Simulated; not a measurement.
# H2Al2SrNaOCN, a composed functional: a self-consistent calculation at fixed positions

Program: an electronic-structure code (development build), plane waves with its own PAW datasets. The cell is a stack of two films. It was generated, and needn't be a real material.

## Input

Lengths are in Å, energies in eV and positions fractional. Keys for the starting density, mixing and convergence are left out.

```yaml
crystal:
  lattice:
    - [3.893963, 0.035434, 0.024005]
    - [1.986595, 4.471824, 0.038106]
    - [0.047908, 0.046595, 7.963871]
  atoms:
    - { symbol: H, position: [0.253228, 0.045035, 0.462475] }
    - { symbol: H, position: [0.588878, 0.378034, 0.351489] }
    - { symbol: Al, position: [0.272216, 0.03326, 0.101378] }
    - { symbol: Al, position: [0.603403, 0.368212, 0.151276] }
    - { symbol: Sr, position: [0.93261, 0.693588, 0.412221] }
    - { symbol: Na, position: [0.168302, 0.128783, 0.678504] }
    - { symbol: O, position: [0.577226, 0.337012, 0.835795] }
    - { symbol: C, position: [0.481485, 0.536249, 0.868227] }
    - { symbol: "N", position: [0.362978, 0.777581, 0.894543] }
kpoints:
  mp_grid: { grid: [5, 4, 3], shift: [0.0, 0.0, 0.5] }
magnetization:
  spin_polarized: false
scf:
  occupations: { method: fermi_dirac }
  lower_state_search: "off"
hamiltonian:
  pseudopotentials: { kind: paw }
  xc: { exchange: slater, correlation: pbe }
basis:
  ecutwfc: 420
```

## Result

- Free energy: -7030.2506 eV per cell, -781.1390 eV per atom (its zero depends on the PAW datasets)
- Energy extrapolated to zero smearing: -7030.2173 eV per cell
- Valence electrons: 42
- k-points at the start of the run: 31
- Spin: not polarised

Electrons near each atom are the smooth valence density's integral over a sphere (radii in Å: H 0.66, Al 1.40, Sr 1.40, Na 1.40, O 0.95, C 1.06, N 1.02). The spheres may overlap, only waves up to 11 Å⁻¹ are summed, and the values aren't ionic charges.

| Atom | Electrons |
|---|---|
| H 1 | 0.58 |
| H 2 | 0.66 |
| Al 3 | 2.17 |
| Al 4 | 2.35 |
| Sr 5 | 8.07 |
| Na 6 | 8.51 |
| O 7 | 6.58 |
| C 8 | 7.63 |
| N 9 | 5.64 |

Long-wave Fourier components of the smooth valence density, as its integral over the cell times exp(-iG·r), in electrons:

| h k l | d, Å | Re | Im |
|---|---|---|---|
| 0 0 1 | 7.963 | -0.08 | 9.03 |
| 0 1 0 | 4.453 | -1.11 | -0.94 |
| 0 0 2 | 3.982 | -3.03 | 9.80 |
| 0 1 1 | 3.906 | 4.09 | 1.04 |
| 0 1 -1 | 3.868 | -10.1 | -3.36 |
| 1 1 0 | 3.591 | 4.33 | -4.94 |
| 1 0 0 | 3.544 | -2.30 | -5.58 |
| 1 1 1 | 3.293 | 16.8 | 4.63 |
| 1 1 -1 | 3.254 | 1.86 | -6.77 |
| 1 0 1 | 3.246 | -4.13 | -5.18 |
| 1 0 -1 | 3.230 | -17.3 | 5.02 |
| 0 1 2 | 2.985 | -9.32 | -1.35 |
| 0 1 -2 | 2.951 | 6.75 | 16.2 |
| 1 1 2 | 2.688 | -8.63 | 9.18 |

This state isn't known to be the ground state.
